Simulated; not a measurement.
# HgLa, a composed functional: a self-consistent calculation at fixed positions

Program: an electronic-structure code (development build), plane waves with its own PAW datasets. The cell is a known structure type with other elements put in, at an estimated volume. It was generated, and needn't be a real material.

## Input

Lengths are in Å, energies in eV and positions fractional. Keys for the starting density, mixing and convergence are left out.

```yaml
crystal:
  lattice:
    - [3.867658, 0.0, 0.0]
    - [0.0, 3.867658, 0.0]
    - [0.0, 0.0, 3.867658]
  atoms:
    - { symbol: Hg, position: [0.5, 0.5, 0.5] }
    - { symbol: La, position: [0.0, 0.0, 0.0] }
kpoints:
  mp_grid: { grid: [5, 5, 5], shift: [0.5, 0.5, 0.5] }
magnetization:
  spin_polarized: false
scf:
  occupations: { method: fermi_dirac, width: 0.0948 }
  lower_state_search: "off"
hamiltonian:
  pseudopotentials: { kind: paw }
  xc: { exchange: { rpw86: 0.88, b88: 0.12 }, correlation: vwn5 }
basis:
  ecutwfc: 420
```

## Result

- Free energy: -20354.7639 eV per cell, -10177.3819 eV per atom (its zero depends on the PAW datasets)
- Energy extrapolated to zero smearing: -20354.7120 eV per cell
- Valence electrons: 31
- k-points at the start of the run: 10
- Spin: not polarised

Electrons near each atom are the smooth valence density's integral over a sphere (radii in Å: Hg 1.40, La 1.40). The spheres may overlap, only waves up to 11 Å⁻¹ are summed, and the values aren't ionic charges.

| Atom | Electrons |
|---|---|
| Hg 1 | 18.73 |
| La 2 | 8.25 |

Long-wave Fourier components of the smooth valence density, as its integral over the cell times exp(-iG·r), in electrons:

| h k l | d, Å | Re | Im |
|---|---|---|---|
| 0 0 1 | 3.868 | -9.23 | 0.00 |
| 0 1 0 | 3.868 | -9.23 | 0.00 |
| 1 0 0 | 3.868 | -9.23 | 0.00 |
| 0 1 1 | 2.735 | 14.9 | 0.00 |
| 0 1 -1 | 2.735 | 14.9 | 0.00 |
| 1 0 1 | 2.735 | 14.9 | 0.00 |
| 1 0 -1 | 2.735 | 14.9 | 0.00 |
| 1 1 0 | 2.735 | 14.9 | 0.00 |
| 1 -1 0 | 2.735 | 14.9 | 0.00 |
| 1 1 1 | 2.233 | -6.88 | 0.00 |
| 1 1 -1 | 2.233 | -6.88 | 0.00 |
| 1 -1 1 | 2.233 | -6.88 | 0.00 |
| 1 -1 -1 | 2.233 | -6.88 | 0.00 |
| 0 0 2 | 1.934 | 8.53 | 0.00 |

This state isn't known to be the ground state.
